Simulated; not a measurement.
# Ce2Br2O2, PBE: a self-consistent calculation at fixed positions

Program: an electronic-structure code (development build), plane waves with its own PAW datasets. The cell is a known structure type with other elements put in, then strained and with its atoms displaced. It was generated, and needn't be a real material.

## Input

Lengths are in Å, energies in eV and positions fractional. Keys for the starting density, mixing and convergence are left out.

```yaml
crystal:
  lattice:
    - [3.831067, -0.057147, 0.020485]
    - [-0.057147, 3.799968, 0.050578]
    - [0.045458, 0.112237, 8.130623]
  atoms:
    - { symbol: Ce, position: [0.752147, 0.73151, 0.372371] }
    - { symbol: Ce, position: [0.308396, 0.274235, 0.653007] }
    - { symbol: Br, position: [0.330558, 0.29863, 0.152204] }
    - { symbol: Br, position: [0.74529, 0.684309, 0.79983] }
    - { symbol: O, position: [0.775395, 0.264183, 0.520044] }
    - { symbol: O, position: [0.2817, 0.707117, 0.490282] }
kpoints:
  mp_grid: { grid: [5, 5, 3], shift: [0.0, 0.5, 0.0] }
magnetization:
  spin_polarized: false
scf:
  occupations: { method: fermi_dirac }
  lower_state_search: "off"
hamiltonian:
  pseudopotentials: { kind: paw }
  xc: pbe
basis:
  ecutwfc: 420
```

## Result

- Free energy: -19861.6524 eV per cell, -3310.2754 eV per atom (its zero depends on the PAW datasets)
- Energy extrapolated to zero smearing: -19861.4250 eV per cell
- Valence electrons: 50
- k-points at the start of the run: 38
- Spin: not polarised

Electrons near each atom are the smooth valence density's integral over a sphere (radii in Å: Ce 1.40, Br 1.40, O 0.95). The spheres may overlap, only waves up to 11 Å⁻¹ are summed, and the values aren't ionic charges.

| Atom | Electrons |
|---|---|
| Ce 1 | 9.78 |
| Ce 2 | 9.84 |
| Br 3 | 6.13 |
| Br 4 | 6.31 |
| O 5 | 5.86 |
| O 6 | 5.89 |

Long-wave Fourier components of the smooth valence density, as its integral over the cell times exp(-iG·r), in electrons:

| h k l | d, Å | Re | Im |
|---|---|---|---|
| 0 0 1 | 8.128 | -19.1 | 2.24 |
| 0 0 2 | 4.064 | 2.62 | -1.88 |
| 1 0 0 | 3.830 | -4.62 | 0.98 |
| 0 1 0 | 3.798 | -6.43 | -0.32 |
| 1 0 1 | 3.480 | 1.84 | -1.91 |
| 0 1 1 | 3.477 | 5.30 | -2.28 |
| 1 0 -1 | 3.449 | -1.22 | -1.40 |
| 0 1 -1 | 3.405 | -1.96 | -0.82 |
| 0 1 2 | 2.813 | -13.5 | 0.40 |
| 1 0 2 | 2.803 | -8.94 | 2.14 |
| 1 0 -2 | 2.771 | 10.4 | -2.38 |
| 1 -1 0 | 2.738 | 4.23 | -0.48 |
| 0 1 -2 | 2.738 | 12.4 | 0.02 |
| 0 0 3 | 2.709 | -5.41 | -2.90 |

This state isn't known to be the ground state.
